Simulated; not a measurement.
# Pt3Cr, a composed functional: a self-consistent calculation at fixed positions

Program: an electronic-structure code (development build), plane waves with its own PAW datasets. The cell matches entry 1524103 of the Crystallography Open Database, at 1.035 times its volume per atom.

## Input

Lengths are in Å, energies in eV and positions fractional. Keys for the starting density, mixing and convergence are left out.

```yaml
crystal:
  lattice:
    - [3.91725, 0.0, 0.0]
    - [0.0, 3.91725, 0.0]
    - [0.0, 0.0, 3.91725]
  atoms:
    - { symbol: Pt, position: [0.0, 0.5, 0.5] }
    - { symbol: Pt, position: [0.5, 0.0, 0.5] }
    - { symbol: Pt, position: [0.5, 0.5, 0.0] }
    - { symbol: Cr, position: [0.0, 0.0, 0.0] }
kpoints:
  mp_grid: { grid: [5, 5, 5], shift: [0.5, 0.5, 0.5] }
magnetization:
  spin_polarized: false
scf:
  occupations: { method: fermi_dirac, width: 0.0564 }
  lower_state_search: "off"
hamiltonian:
  pseudopotentials: { kind: paw }
  xc: { exchange: rpbe, correlation: vwn5 }
basis:
  ecutwfc: 420
```

## Result

- Free energy: -41294.4905 eV per cell, -10323.6226 eV per atom (its zero depends on the PAW datasets)
- Energy extrapolated to zero smearing: -41294.4390 eV per cell
- Valence electrons: 68
- k-points at the start of the run: 10
- Spin: not polarised

Electrons near each atom are the smooth valence density's integral over a sphere (radii in Å: Pt 1.40, Cr 1.40). The spheres may overlap, only waves up to 11 Å⁻¹ are summed, and the values aren't ionic charges.

| Atom | Electrons |
|---|---|
| Pt 1 | 17.12 |
| Pt 2 | 17.12 |
| Pt 3 | 17.12 |
| Cr 4 | 13.32 |

Long-wave Fourier components of the smooth valence density, as its integral over the cell times exp(-iG·r), in electrons:

| h k l | d, Å | Re | Im |
|---|---|---|---|
| 0 0 1 | 3.917 | -2.38 | 0.00 |
| 0 1 0 | 3.917 | -2.38 | 0.00 |
| 1 0 0 | 3.917 | -2.38 | 0.00 |
| 0 1 1 | 2.770 | -1.20 | 0.00 |
| 0 1 -1 | 2.770 | -1.20 | 0.00 |
| 1 0 1 | 2.770 | -1.20 | 0.00 |
| 1 0 -1 | 2.770 | -1.20 | 0.00 |
| 1 1 0 | 2.770 | -1.20 | 0.00 |
| 1 -1 0 | 2.770 | -1.20 | 0.00 |
| 1 1 1 | 2.262 | 30.8 | 0.00 |
| 1 1 -1 | 2.262 | 30.8 | 0.00 |
| 1 -1 1 | 2.262 | 30.8 | 0.00 |
| 1 -1 -1 | 2.262 | 30.8 | 0.00 |
| 0 0 2 | 1.959 | 24.9 | 0.00 |

This state isn't known to be the ground state.
